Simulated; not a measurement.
# K3In2Pt6, a composed functional: a self-consistent calculation at fixed positions

Program: an electronic-structure code (development build), plane waves with its own PAW datasets. The cell is a known structure type with other elements put in, at an estimated volume, with no exact symmetry. It was generated, and needn't be a real material.

## Input

Lengths are in Å, energies in eV and positions fractional. Keys for the starting density, mixing and convergence are left out.

```yaml
crystal:
  lattice:
    - [-0.00515472, 4.45607926, 0.00112355]
    - [4.46305556, -0.00515472, 0.00143752]
    - [2.22523322, 2.22255466, -11.53898097]
  atoms:
    - { symbol: K, position: [0.497489, 0.508218, 0.996205] }
    - { symbol: In, position: [0.095614, 0.107113, 0.794148] }
    - { symbol: In, position: [0.904867, 0.905261, 0.202905] }
    - { symbol: Pt, position: [0.189567, 0.194985, 0.608164] }
    - { symbol: Pt, position: [0.805122, 0.814649, 0.396408] }
    - { symbol: K, position: [0.688077, 0.679554, 0.631172] }
    - { symbol: K, position: [0.3162, 0.315255, 0.369293] }
    - { symbol: Pt, position: [0.076618, 0.582308, 0.83654] }
    - { symbol: Pt, position: [0.579189, 0.091382, 0.829584] }
    - { symbol: Pt, position: [0.921408, 0.425378, 0.167415] }
    - { symbol: Pt, position: [0.41385, 0.91419, 0.167343] }
kpoints:
  mp_grid: { grid: [4, 4, 2], shift: [0.5, 0.5, 0.5] }
magnetization:
  spin_polarized: false
scf:
  occupations: { method: fermi_dirac }
  lower_state_search: "off"
hamiltonian:
  pseudopotentials: { kind: paw }
  xc: { exchange: { b88: 0.33, rpbe: 0.67 }, correlation: pbe }
basis:
  ecutwfc: 420
```

## Result

- Free energy: -91103.8037 eV per cell, -8282.1640 eV per atom (its zero depends on the PAW datasets)
- Energy extrapolated to zero smearing: -91103.7328 eV per cell
- Valence electrons: 161
- k-points at the start of the run: 16
- Spin: not polarised

Electrons near each atom are the smooth valence density's integral over a sphere (radii in Å: K 1.40, In 1.40, Pt 1.40). The spheres may overlap, only waves up to 11 Å⁻¹ are summed, and the values aren't ionic charges.

| Atom | Electrons |
|---|---|
| K 1 | 8.10 |
| In 2 | 13.23 |
| In 3 | 13.12 |
| Pt 4 | 17.19 |
| Pt 5 | 17.09 |
| K 6 | 8.00 |
| K 7 | 7.99 |
| Pt 8 | 17.29 |
| Pt 9 | 17.32 |
| Pt 10 | 17.30 |
| Pt 11 | 17.31 |

Long-wave Fourier components of the smooth valence density, as its integral over the cell times exp(-iG·r), in electrons:

| h k l | d, Å | Re | Im |
|---|---|---|---|
| 0 0 1 | 11.540 | 11.1 | 0.62 |
| 0 0 2 | 5.770 | -36.2 | -0.14 |
| 0 1 0 | 4.382 | 13.1 | -0.49 |
| 0 1 1 | 4.381 | 12.5 | -0.03 |
| 1 0 0 | 4.376 | 14.8 | -0.28 |
| 1 0 1 | 4.375 | 11.3 | -0.96 |
| 0 1 -1 | 3.862 | -25.8 | 1.37 |
| 0 1 2 | 3.859 | -22.1 | 1.57 |
| 1 0 -1 | 3.857 | -21.4 | -0.71 |
| 1 0 2 | 3.855 | -23.1 | -0.39 |
| 0 0 3 | 3.847 | -39.5 | -0.25 |
| 0 1 -2 | 3.210 | -8.77 | 2.01 |
| 0 1 3 | 3.208 | -7.66 | -3.21 |
| 1 0 -2 | 3.207 | -6.83 | 1.10 |

This state isn't known to be the ground state.
